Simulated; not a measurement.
# Au2Os4, a composed functional: a self-consistent calculation at fixed positions

Program: an electronic-structure code (development build), plane waves with its own PAW datasets. The cell is a known structure type with other elements put in, at an estimated volume. It was generated, and needn't be a real material.

## Input

Lengths are in Å, energies in eV and positions fractional. Keys for the starting density, mixing and convergence are left out.

```yaml
crystal:
  lattice:
    - [-2.850633, 2.850633, 2.441216]
    - [2.850633, -2.850633, 2.441216]
    - [2.850633, 2.850633, -2.441216]
  atoms:
    - { symbol: Au, position: [0.25, 0.25, 0.0] }
    - { symbol: Au, position: [0.75, 0.75, 0.0] }
    - { symbol: Os, position: [0.6656, 0.1656, 0.8312] }
    - { symbol: Os, position: [0.1656, 0.3344, 0.5] }
    - { symbol: Os, position: [0.3344, 0.8344, 0.1688] }
    - { symbol: Os, position: [0.8344, 0.6656, 0.5] }
kpoints:
  mp_grid: { grid: [5, 5, 5], shift: [0.0, 0.0, 0.0] }
magnetization:
  spin_polarized: false
scf:
  occupations: { method: fermi_dirac }
  lower_state_search: "off"
hamiltonian:
  pseudopotentials: { kind: paw }
  xc: { exchange: { pbe: 0.61, b88: 0.39 }, correlation: pbe }
basis:
  ecutwfc: 420
```

## Result

- Free energy: -71915.2842 eV per cell, -11985.8807 eV per atom (its zero depends on the PAW datasets)
- Energy extrapolated to zero smearing: -71915.1846 eV per cell
- Valence electrons: 102
- k-points at the start of the run: 18
- Spin: not polarised

Electrons near each atom are the smooth valence density's integral over a sphere (radii in Å: Au 1.40, Os 1.40). The spheres may overlap, only waves up to 11 Å⁻¹ are summed, and the values aren't ionic charges.

| Atom | Electrons |
|---|---|
| Au 1 | 19.45 |
| Au 2 | 19.45 |
| Os 3 | 15.34 |
| Os 4 | 15.34 |
| Os 5 | 15.34 |
| Os 6 | 15.34 |

Long-wave Fourier components of the smooth valence density, as its integral over the cell times exp(-iG·r), in electrons:

| h k l | d, Å | Re | Im |
|---|---|---|---|
| 0 0 1 | 4.031 | 16.7 | 0.00 |
| 1 -1 0 | 4.031 | 16.7 | 0.00 |
| 1 -1 1 | 2.851 | 5.41 | 0.00 |
| 1 -1 -1 | 2.851 | 5.41 | 0.00 |
| 1 1 -1 | 2.441 | 9.58 | 0.00 |
| 0 1 1 | 2.260 | 18.9 | 0.00 |
| 0 1 -2 | 2.260 | -18.9 | 0.00 |
| 1 0 1 | 2.260 | -18.9 | 0.00 |
| 1 0 -2 | 2.260 | 18.9 | 0.00 |
| 1 -2 0 | 2.260 | -18.9 | 0.00 |
| 1 -2 1 | 2.260 | 18.9 | 0.00 |
| 2 -1 0 | 2.260 | 18.9 | 0.00 |
| 2 -1 -1 | 2.260 | -18.9 | 0.00 |
| 0 2 -1 | 2.088 | -20.7 | 0.00 |

This state isn't known to be the ground state.
